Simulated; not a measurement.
# ErOs2, r2SCAN: a self-consistent calculation at fixed positions

Program: an electronic-structure code (development build), plane waves with its own PAW datasets. The cell is a known structure type with other elements put in, at an estimated volume. It was generated, and needn't be a real material.

## Input

Lengths are in Å, energies in eV and positions fractional. Keys for the starting density, mixing and convergence are left out.

```yaml
crystal:
  lattice:
    - [0.0, 2.87698059, 2.87698059]
    - [2.87698059, 0.0, 2.87698059]
    - [2.87698059, 2.87698059, 0.0]
  atoms:
    - { symbol: Er, position: [0.0, 0.0, 0.0] }
    - { symbol: Os, position: [0.25, 0.25, 0.25] }
    - { symbol: Os, position: [0.75, 0.75, 0.75] }
kpoints:
  mp_grid: { grid: [5, 5, 5], shift: [0.0, 0.0, 0.0] }
magnetization:
  spin_polarized: true
scf:
  occupations: { method: fermi_dirac, width: 0.1085 }
hamiltonian:
  pseudopotentials: { kind: paw }
  xc: r2scan
basis:
  ecutwfc: 500
```

## Result

- Free energy: -34889.0066 eV per cell, -11629.6689 eV per atom (its zero depends on the PAW datasets)
- Energy extrapolated to zero smearing: -34888.9386 eV per cell
- Valence electrons: 54
- k-points at the start of the run: 63 (the crystal's symmetry wasn't imposed)
- Spin: collinear
- Total spin moment of the cell: about 3.2 μB

Electrons near each atom are the smooth valence density's integral over a sphere (radii in Å: Er 1.40, Os 1.40). The spheres may overlap, only waves up to 11 Å⁻¹ are summed, and the values aren't ionic charges. The spin moments are the program's own, from other spheres that don't overlap.

| Atom | Electrons | Spin moment, μB |
|---|---|---|
| Er 1 | 21.40 | 2.94 |
| Os 2 | 15.29 | 0.13 |
| Os 3 | 15.29 | 0.13 |

Long-wave Fourier components of the smooth valence density, as its integral over the cell times exp(-iG·r), in electrons:

| h k l | d, Å | Re | Im |
|---|---|---|---|
| 0 1 0 | 3.322 | 15.4 | 0.00 |
| 1 0 0 | 3.322 | 15.4 | 0.00 |
| 0 0 1 | 3.322 | 15.4 | 0.00 |
| 1 1 1 | 3.322 | 15.4 | 0.00 |
| 0 1 1 | 2.877 | -3.39 | 0.00 |
| 1 0 1 | 2.877 | -3.39 | 0.00 |
| 1 1 0 | 2.877 | -3.39 | 0.00 |
| 1 -1 0 | 2.034 | 20.8 | 0.00 |
| 0 1 -1 | 2.034 | 20.8 | 0.00 |
| 1 0 -1 | 2.034 | 20.8 | 0.00 |
| 1 2 1 | 2.034 | 20.8 | 0.00 |
| 2 1 1 | 2.034 | 20.8 | 0.00 |
| 1 1 2 | 2.034 | 20.8 | 0.00 |
| 1 -1 1 | 1.735 | 8.19 | 0.00 |

This state isn't known to be the ground state. An open f shell has many self-consistent states, and a run often ends in a higher one.
